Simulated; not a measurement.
# O4Ba2Pb, a composed functional: a self-consistent calculation at fixed positions

Program: an electronic-structure code (development build), plane waves with its own PAW datasets. The cell is strained, with displaced atoms. It was generated, and needn't be a real material.

## Input

Lengths are in Å, energies in eV and positions fractional. Keys for the starting density, mixing and convergence are left out.

```yaml
crystal:
  lattice:
    - [-0.041779, 4.422073, -0.124077]
    - [4.28609, -0.041779, 0.025995]
    - [2.081917, 2.382212, -6.51092]
  atoms:
    - { symbol: O, position: [0.969994, 0.545929, 0.98283] }
    - { symbol: O, position: [0.510253, 0.996884, 0.987242] }
    - { symbol: Ba, position: [0.351056, 0.324717, 0.332319] }
    - { symbol: Ba, position: [0.599873, 0.676561, 0.739667] }
    - { symbol: Pb, position: [0.011629, 0.97671, 0.016164] }
    - { symbol: O, position: [0.152654, 0.129486, 0.694908] }
    - { symbol: O, position: [0.831489, 0.804368, 0.313176] }
kpoints:
  mp_grid: { grid: [5, 5, 3], shift: [0.5, 0.0, 0.0] }
magnetization:
  spin_polarized: false
scf:
  occupations: { method: methfessel_paxton, width: 0.238 }
  lower_state_search: "off"
hamiltonian:
  pseudopotentials: { kind: paw }
  xc: { exchange: r2scan, correlation: pbesol }
basis:
  ecutwfc: 500
```

## Result

- Free energy: -26168.2719 eV per cell, -3738.3246 eV per atom (its zero depends on the PAW datasets)
- Energy extrapolated to zero smearing: -26168.2719 eV per cell
- Valence electrons: 58
- k-points at the start of the run: 38
- Spin: not polarised

Electrons near each atom are the smooth valence density's integral over a sphere (radii in Å: O 0.95, Ba 1.40, Pb 1.40). The spheres may overlap, only waves up to 11 Å⁻¹ are summed, and the values aren't ionic charges.

| Atom | Electrons |
|---|---|
| O 1 | 5.79 |
| O 2 | 5.73 |
| Ba 3 | 7.40 |
| Ba 4 | 7.43 |
| Pb 5 | 12.61 |
| O 6 | 5.71 |
| O 7 | 5.74 |

Long-wave Fourier components of the smooth valence density, as the integral over the cell of the density times exp(-iG·r), in electrons:

| h k l | d, Å | Re | Im |
|---|---|---|---|
| 0 0 1 | 6.454 | 14.9 | 1.05 |
| 1 0 1 | 4.254 | 10.6 | 0.33 |
| 1 0 0 | 4.106 | 7.54 | -0.23 |
| 0 1 0 | 4.081 | 10.2 | 4.17 |
| 0 1 1 | 4.053 | 8.32 | 4.78 |
| 0 0 2 | 3.227 | 4.16 | 3.32 |
| 1 0 2 | 3.174 | 5.03 | -2.88 |
| 1 -1 0 | 3.104 | 14.8 | -3.83 |
| 0 1 -1 | 3.054 | 5.53 | 2.76 |
| 1 1 1 | 3.047 | 14.4 | 1.14 |
| 0 1 2 | 3.019 | 4.01 | -3.34 |
| 1 0 -1 | 2.997 | 4.01 | 2.79 |
| 1 -1 1 | 2.852 | -8.42 | -3.82 |
| 1 1 2 | 2.789 | -5.84 | -1.98 |

This state isn't known to be the ground state.
